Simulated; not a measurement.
# In2Li4Au2, r2SCAN: a self-consistent calculation at fixed positions

Program: an electronic-structure code (development build), plane waves with its own PAW datasets. The cell is a slab in vacuum. It was generated, and needn't be a real material.

## Input

Lengths are in Å, energies in eV and positions fractional. Keys for the starting density, mixing and convergence are left out.

```yaml
crystal:
  lattice:
    - [4.521992, 0.0, 0.0]
    - [2.098945, -3.937254, 0.0]
    - [0.0, 0.0, 23.42331242]
  atoms:
    - { symbol: In, position: [0.053677, 0.039457, 0.36288634] }
    - { symbol: In, position: [0.43125, 0.328469, 0.52160807] }
    - { symbol: Li, position: [0.401354, 0.334618, 0.40001878] }
    - { symbol: Li, position: [0.767821, 0.659146, 0.55925161] }
    - { symbol: Au, position: [0.087562, 0.995861, 0.48205354] }
    - { symbol: Au, position: [0.48639, 0.298274, 0.63711367] }
    - { symbol: Li, position: [0.733366, 0.71331, 0.44093949] }
    - { symbol: Li, position: [0.116409, 0.995138, 0.59796831] }
kpoints:
  mp_grid: { grid: [5, 5, 1], shift: [0.5, 0.5, 0.0] }
magnetization:
  spin_polarized: false
scf:
  occupations: { method: gaussian, width: 0.0896 }
  lower_state_search: "off"
hamiltonian:
  pseudopotentials: { kind: paw }
  xc: r2scan
efield:
  axis: 3
  dipole_correction: true
  amplitude: 0.036
basis:
  ecutwfc: 500
```

## Result

- Free energy: -38372.0690 eV per cell, -4796.5086 eV per atom (its zero depends on the PAW datasets)
- Energy extrapolated to zero smearing: -38372.0583 eV per cell
- Valence electrons: 76
- k-points at the start of the run: 13
- Spin: not polarised

Electrons near each atom are the smooth valence density's integral over a sphere (radii in Å: In 1.40, Li 1.40, Au 1.40). The spheres may overlap, only waves up to 11 Å⁻¹ are summed, and the values aren't ionic charges.

| Atom | Electrons |
|---|---|
| In 1 | 11.38 |
| In 2 | 11.61 |
| Li 3 | 2.70 |
| Li 4 | 2.68 |
| Au 5 | 17.95 |
| Au 6 | 17.79 |
| Li 7 | 2.73 |
| Li 8 | 2.68 |

Long-wave Fourier components of the smooth valence density, as its integral over the cell times exp(-iG·r), in electrons:

| h k l | d, Å | Re | Im |
|---|---|---|---|
| 0 0 1 | 23.423 | -62.4 | 4.12 |
| 0 0 2 | 11.712 | 31.2 | -5.05 |
| 0 0 3 | 7.808 | -3.38 | 1.93 |
| 0 0 4 | 5.856 | -5.37 | 3.12 |
| 0 0 5 | 4.685 | -5.03 | -6.67 |
| 1 0 0 | 3.990 | -1.93 | -14.0 |
| 0 1 0 | 3.937 | 13.9 | -21.5 |
| 1 0 1 | 3.934 | -1.64 | -5.55 |
| 1 0 -1 | 3.934 | 1.54 | 29.9 |
| 0 0 6 | 3.904 | 21.5 | 6.59 |
| 0 1 1 | 3.883 | -3.45 | 5.25 |
| 0 1 -1 | 3.883 | -20.8 | 26.2 |
| 1 1 0 | 3.851 | 20.8 | 9.90 |
| 1 1 1 | 3.800 | -31.0 | -10.3 |

This state isn't known to be the ground state.
